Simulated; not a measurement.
# Ca2Ni, PBEsol with spin-orbit coupling: a self-consistent calculation at fixed positions

Program: an electronic-structure code (development build), plane waves with its own PAW datasets. The cell is a known structure type with other elements put in, at an estimated volume. It was generated, and needn't be a real material.

## Input

Lengths are in Å, energies in eV and positions fractional. Keys for the starting density, mixing and convergence are left out.

```yaml
crystal:
  lattice:
    - [0.0, 3.474445, 3.474445]
    - [3.474445, 0.0, 3.474445]
    - [3.474445, 3.474445, 0.0]
  atoms:
    - { symbol: Ca, position: [0.25, 0.25, 0.25] }
    - { symbol: Ca, position: [0.75, 0.75, 0.75] }
    - { symbol: Ni, position: [0.0, 0.0, 0.0], spin: 2, spin_axis: [0.70711, 0.70711, 0.0] }
kpoints:
  mp_grid: { grid: [5, 5, 5], shift: [0.0, 0.0, 0.0] }
magnetization:
  noncollinear: true
  spin_orbit: true
scf:
  occupations: { method: cold, width: 0.0642 }
hamiltonian:
  pseudopotentials: { kind: paw_fr }
  xc: pbesol
basis:
  ecutwfc: 420
```

## Result

- Free energy: -9392.6301 eV per cell, -3130.8767 eV per atom (its zero depends on the PAW datasets)
- Energy extrapolated to zero smearing: -9392.6297 eV per cell
- Valence electrons: 38
- k-points at the start of the run: 27
- Spin: spinor wavefunctions, with every site's spin moment under 0.01 μB

Electrons near each atom are the smooth valence density's integral over a sphere (radii in Å: Ca 1.40, Ni 1.38). The spheres may overlap, only waves up to 11 Å⁻¹ are summed, and the values aren't ionic charges.

| Atom | Electrons |
|---|---|
| Ca 1 | 8.46 |
| Ca 2 | 8.46 |
| Ni 3 | 17.41 |

Long-wave Fourier components of the smooth valence density, as its integral over the cell times exp(-iG·r), in electrons:

| h k l | d, Å | Re | Im |
|---|---|---|---|
| 0 0 1 | 4.012 | 15.3 | 0.00 |
| 0 1 0 | 4.012 | 15.3 | 0.00 |
| 1 0 0 | 4.012 | 15.3 | 0.00 |
| 1 1 1 | 4.012 | 15.3 | 0.00 |
| 0 1 1 | 3.474 | 2.13 | 0.00 |
| 1 0 1 | 3.474 | 2.13 | 0.00 |
| 1 1 0 | 3.474 | 2.13 | 0.00 |
| 0 1 -1 | 2.457 | 21.5 | 0.00 |
| 1 0 -1 | 2.457 | 21.5 | 0.00 |
| 1 1 2 | 2.457 | 21.5 | 0.00 |
| 1 2 1 | 2.457 | 21.5 | 0.00 |
| 1 -1 0 | 2.457 | 21.5 | 0.00 |
| 2 1 1 | 2.457 | 21.5 | 0.00 |
| 1 1 -1 | 2.095 | 10.8 | 0.00 |

This state isn't known to be the ground state.
